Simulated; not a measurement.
# SrInHSi, r2SCAN: a self-consistent calculation at fixed positions

Program: an electronic-structure code (development build), plane waves with its own PAW datasets. The cell is a known structure type with other elements put in, at an estimated volume, with no exact symmetry. It was generated, and needn't be a real material.

## Input

Lengths are in Å, energies in eV and positions fractional. Keys for the starting density, mixing and convergence are left out.

```yaml
crystal:
  lattice:
    - [2.08708514, 3.74737703, -0.01396094]
    - [-2.25505088, 3.84435136, -0.0458754]
    - [0.03811954, -0.04126432, 5.23188297]
  atoms:
    - { symbol: Sr, position: [0.995357, 0.00902, 0.984896] }
    - { symbol: In, position: [0.668753, 0.674582, 0.537278] }
    - { symbol: H, position: [0.677526, 0.674722, 0.902272] }
    - { symbol: Si, position: [0.329315, 0.334707, 0.449101] }
kpoints:
  mp_grid: { grid: [5, 5, 4], shift: [0.5, 0.0, 0.5] }
magnetization:
  spin_polarized: false
scf:
  occupations: { method: fermi_dirac }
  lower_state_search: "off"
hamiltonian:
  pseudopotentials: { kind: paw }
  xc: r2scan
basis:
  ecutwfc: 500
```

## Result

- Free energy: -9823.4560 eV per cell, -2455.8640 eV per atom (its zero depends on the PAW datasets)
- Energy extrapolated to zero smearing: -9823.4558 eV per cell
- Valence electrons: 28
- k-points at the start of the run: 50
- Spin: not polarised

Electrons near each atom are the smooth valence density's integral over a sphere (radii in Å: Sr 1.40, In 1.40, H 0.66, Si 1.40). The spheres may overlap, only waves up to 11 Å⁻¹ are summed, and the values aren't ionic charges.

| Atom | Electrons |
|---|---|
| Sr 1 | 7.99 |
| In 2 | 11.70 |
| H 3 | 0.67 |
| Si 4 | 3.34 |

Long-wave Fourier components of the smooth valence density, as its integral over the cell times exp(-iG·r), in electrons:

| h k l | d, Å | Re | Im |
|---|---|---|---|
| 0 0 1 | 5.231 | -4.86 | 2.79 |
| 0 1 0 | 3.840 | 0.31 | 6.82 |
| 1 1 0 | 3.793 | -0.71 | -6.70 |
| 1 0 0 | 3.696 | 0.07 | 7.05 |
| 0 1 -1 | 3.126 | 10.9 | -5.12 |
| 1 1 -1 | 3.093 | 6.91 | 5.29 |
| 0 1 1 | 3.066 | 6.09 | -5.80 |
| 1 1 1 | 3.049 | 11.1 | 4.07 |
| 1 0 1 | 3.025 | 6.20 | -5.29 |
| 1 0 -1 | 3.012 | 10.7 | -4.41 |
| 0 0 2 | 2.615 | 10.4 | -1.30 |
| 1 2 0 | 2.228 | 9.10 | -0.96 |
| 0 1 -2 | 2.182 | -1.26 | 2.86 |
| 1 -1 0 | 2.169 | 8.72 | 0.44 |

This state isn't known to be the ground state.
